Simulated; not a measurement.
# K3Ag3Ge2, a composed functional: a self-consistent calculation at fixed positions

Program: an electronic-structure code (development build), plane waves with its own PAW datasets. The cell is a known structure type with other elements put in, then strained and with its atoms displaced. It was generated, and needn't be a real material.

## Input

Lengths are in Å, energies in eV and positions fractional. Keys for the starting density, mixing and convergence are left out.

```yaml
crystal:
  lattice:
    - [2.998899, 5.197777, -0.012952]
    - [-3.05301, 5.229018, -0.002826]
    - [-3.047003, 1.742593, 7.123981]
  atoms:
    - { symbol: K, position: [0.496783, 0.961141, 0.511727] }
    - { symbol: Ag, position: [0.461677, 0.489579, 0.995617] }
    - { symbol: Ag, position: [0.006022, 0.506783, 0.996221] }
    - { symbol: Ag, position: [0.527285, 0.999111, 0.972] }
    - { symbol: K, position: [0.09023, 0.819215, 0.281704] }
    - { symbol: K, position: [0.907726, 0.192234, 0.717268] }
    - { symbol: Ge, position: [0.70981, 0.517669, 0.235849] }
    - { symbol: Ge, position: [0.247359, 0.454675, 0.766262] }
kpoints:
  mp_grid: { grid: [4, 4, 3], shift: [0.5, 0.5, 0.0] }
magnetization:
  spin_polarized: false
scf:
  occupations: { method: gaussian, width: 0.2107 }
  lower_state_search: "off"
hamiltonian:
  pseudopotentials: { kind: paw }
  xc: { exchange: { b88: 0.15, rpbe: 0.85 }, correlation: pbe }
basis:
  ecutwfc: 420
```

## Result

- Free energy: -36028.3891 eV per cell, -4503.5486 eV per atom (its zero depends on the PAW datasets)
- Energy extrapolated to zero smearing: -36028.3195 eV per cell
- Valence electrons: 112
- k-points at the start of the run: 24
- Spin: not polarised

Electrons near each atom are the smooth valence density's integral over a sphere (radii in Å: K 1.40, Ag 1.40, Ge 1.40). The spheres may overlap, only waves up to 11 Å⁻¹ are summed, and the values aren't ionic charges.

| Atom | Electrons |
|---|---|
| K 1 | 7.80 |
| Ag 2 | 18.23 |
| Ag 3 | 18.21 |
| Ag 4 | 18.29 |
| K 5 | 7.85 |
| K 6 | 7.86 |
| Ge 7 | 12.94 |
| Ge 8 | 13.35 |

Long-wave Fourier components of the smooth valence density, as its integral over the cell times exp(-iG·r), in electrons:

| h k l | d, Å | Re | Im |
|---|---|---|---|
| 0 0 1 | 7.122 | 44.0 | 4.52 |
| 0 1 1 | 5.107 | -9.30 | 0.42 |
| 1 1 0 | 5.068 | -13.8 | 6.39 |
| 1 0 0 | 5.057 | -13.6 | -2.14 |
| 0 1 0 | 4.715 | -27.3 | -0.87 |
| 1 0 -1 | 4.691 | -26.5 | -1.65 |
| 1 1 1 | 4.679 | -28.1 | 2.00 |
| 0 1 2 | 3.749 | 3.67 | 5.65 |
| 1 1 -1 | 3.736 | 3.80 | 17.4 |
| 1 0 1 | 3.721 | 4.68 | -1.81 |
| 0 0 2 | 3.561 | 15.4 | 5.67 |
| 0 1 -1 | 3.314 | -35.3 | -3.73 |
| 1 0 -2 | 3.311 | -29.0 | 2.01 |
| 1 1 2 | 3.300 | -32.3 | 1.88 |

This state isn't known to be the ground state.
